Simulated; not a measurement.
# InLu3Se, PBE: a self-consistent calculation at fixed positions

Program: an electronic-structure code (development build), plane waves with its own PAW datasets. The cell is a known structure type with other elements put in, at an estimated volume. It was generated, and needn't be a real material.

## Input

Lengths are in Å, energies in eV and positions fractional. Keys for the starting density, mixing and convergence are left out.

```yaml
crystal:
  lattice:
    - [4.896305, 0.0, 0.0]
    - [0.0, 4.896305, 0.0]
    - [0.0, 0.0, 4.896305]
  atoms:
    - { symbol: In, position: [0.0, 0.0, 0.0] }
    - { symbol: Lu, position: [0.5, 0.5, 0.0] }
    - { symbol: Lu, position: [0.0, 0.5, 0.5] }
    - { symbol: Lu, position: [0.5, 0.0, 0.5] }
    - { symbol: Se, position: [0.5, 0.5, 0.5] }
kpoints:
  mp_grid: { grid: [4, 4, 4], shift: [0.5, 0.5, 0.5] }
magnetization:
  spin_polarized: false
scf:
  occupations: { method: fermi_dirac }
  lower_state_search: "off"
hamiltonian:
  pseudopotentials: { kind: paw }
  xc: pbe
basis:
  ecutwfc: 420
```

## Result

- Free energy: -55265.6000 eV per cell, -11053.1200 eV per atom (its zero depends on the PAW datasets)
- Energy extrapolated to zero smearing: -55265.5422 eV per cell
- Valence electrons: 104
- k-points at the start of the run: 4
- Spin: not polarised

Electrons near each atom are the smooth valence density's integral over a sphere (radii in Å: In 1.40, Lu 1.40, Se 1.40). The spheres may overlap, only waves up to 11 Å⁻¹ are summed, and the values aren't ionic charges.

| Atom | Electrons |
|---|---|
| In 1 | 11.40 |
| Lu 2 | 23.16 |
| Lu 3 | 23.16 |
| Lu 4 | 23.16 |
| Se 5 | 16.07 |

Long-wave Fourier components of the smooth valence density, as its integral over the cell times exp(-iG·r), in electrons:

| h k l | d, Å | Re | Im |
|---|---|---|---|
| 0 0 1 | 4.896 | -24.5 | 0.00 |
| 0 1 0 | 4.896 | -24.5 | 0.00 |
| 1 0 0 | 4.896 | -24.5 | 0.00 |
| 0 1 1 | 3.462 | 1.85 | 0.00 |
| 0 1 -1 | 3.462 | 1.85 | 0.00 |
| 1 0 1 | 3.462 | 1.85 | 0.00 |
| 1 0 -1 | 3.462 | 1.85 | 0.00 |
| 1 1 0 | 3.462 | 1.85 | 0.00 |
| 1 -1 0 | 3.462 | 1.85 | 0.00 |
| 1 1 1 | 2.827 | 46.3 | 0.00 |
| 1 1 -1 | 2.827 | 46.3 | 0.00 |
| 1 -1 1 | 2.827 | 46.3 | 0.00 |
| 1 -1 -1 | 2.827 | 46.3 | 0.00 |
| 0 0 2 | 2.448 | 60.5 | 0.00 |

This state isn't known to be the ground state.
